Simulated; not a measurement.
# Ag2S2Fe2I2, PBE: a self-consistent calculation at fixed positions

Program: an electronic-structure code (development build), plane waves with its own PAW datasets. The cell is a known structure type with other elements put in, at an estimated volume. It was generated, and needn't be a real material.

## Input

Lengths are in Å, energies in eV and positions fractional. Keys for the starting density, mixing and convergence are left out.

```yaml
crystal:
  lattice:
    - [4.708205, 0.0, 0.0]
    - [0.0, 4.708205, 0.0]
    - [0.0, 0.0, 10.649791]
  atoms:
    - { symbol: Ag, position: [0.75, 0.25, 0.5] }
    - { symbol: Ag, position: [0.25, 0.75, 0.5] }
    - { symbol: S, position: [0.25, 0.25, 0.3442] }
    - { symbol: S, position: [0.75, 0.75, 0.6558] }
    - { symbol: Fe, position: [0.25, 0.75, 0.0] }
    - { symbol: Fe, position: [0.75, 0.25, 0.0] }
    - { symbol: I, position: [0.25, 0.25, 0.9256] }
    - { symbol: I, position: [0.75, 0.75, 0.0744] }
kpoints:
  mp_grid: { grid: [4, 4, 2], shift: [0.0, 0.0, 0.5] }
magnetization:
  spin_polarized: false
scf:
  occupations: { method: cold, width: 0.0138 }
  lower_state_search: "off"
hamiltonian:
  pseudopotentials: { kind: paw }
  xc: pbe
basis:
  ecutwfc: 420
```

## Result

- Free energy: -40965.3413 eV per cell, -5120.6677 eV per atom (its zero depends on the PAW datasets)
- Energy extrapolated to zero smearing: -40965.3407 eV per cell
- Valence electrons: 116
- k-points at the start of the run: 6
- Spin: not polarised

Electrons near each atom are the smooth valence density's integral over a sphere (radii in Å: Ag 1.40, S 1.32, Fe 1.40, I 1.40). The spheres may overlap, only waves up to 11 Å⁻¹ are summed, and the values aren't ionic charges.

| Atom | Electrons |
|---|---|
| Ag 1 | 17.76 |
| Ag 2 | 17.76 |
| S 3 | 4.97 |
| S 4 | 4.97 |
| Fe 5 | 15.79 |
| Fe 6 | 15.79 |
| I 7 | 15.27 |
| I 8 | 15.27 |

Long-wave Fourier components of the smooth valence density, as its integral over the cell times exp(-iG·r), in electrons:

| h k l | d, Å | Re | Im |
|---|---|---|---|
| 0 0 1 | 10.650 | 16.8 | 0.00 |
| 0 0 2 | 5.325 | 74.2 | 0.00 |
| 0 1 1 | 4.306 | 4.74 | 0.00 |
| 0 1 -1 | 4.306 | -4.74 | 0.00 |
| 1 0 1 | 4.306 | 4.74 | 0.00 |
| 1 0 -1 | 4.306 | -4.74 | 0.00 |
| 0 0 3 | 3.550 | 7.34 | 0.00 |
| 0 1 2 | 3.527 | 24.3 | 0.00 |
| 0 1 -2 | 3.527 | -24.3 | 0.00 |
| 1 0 2 | 3.527 | 24.3 | 0.00 |
| 1 0 -2 | 3.527 | -24.3 | 0.00 |
| 1 1 0 | 3.329 | 23.3 | 0.00 |
| 1 -1 0 | 3.329 | -23.3 | 0.00 |
| 1 1 1 | 3.178 | -18.2 | 0.00 |

This state isn't known to be the ground state.
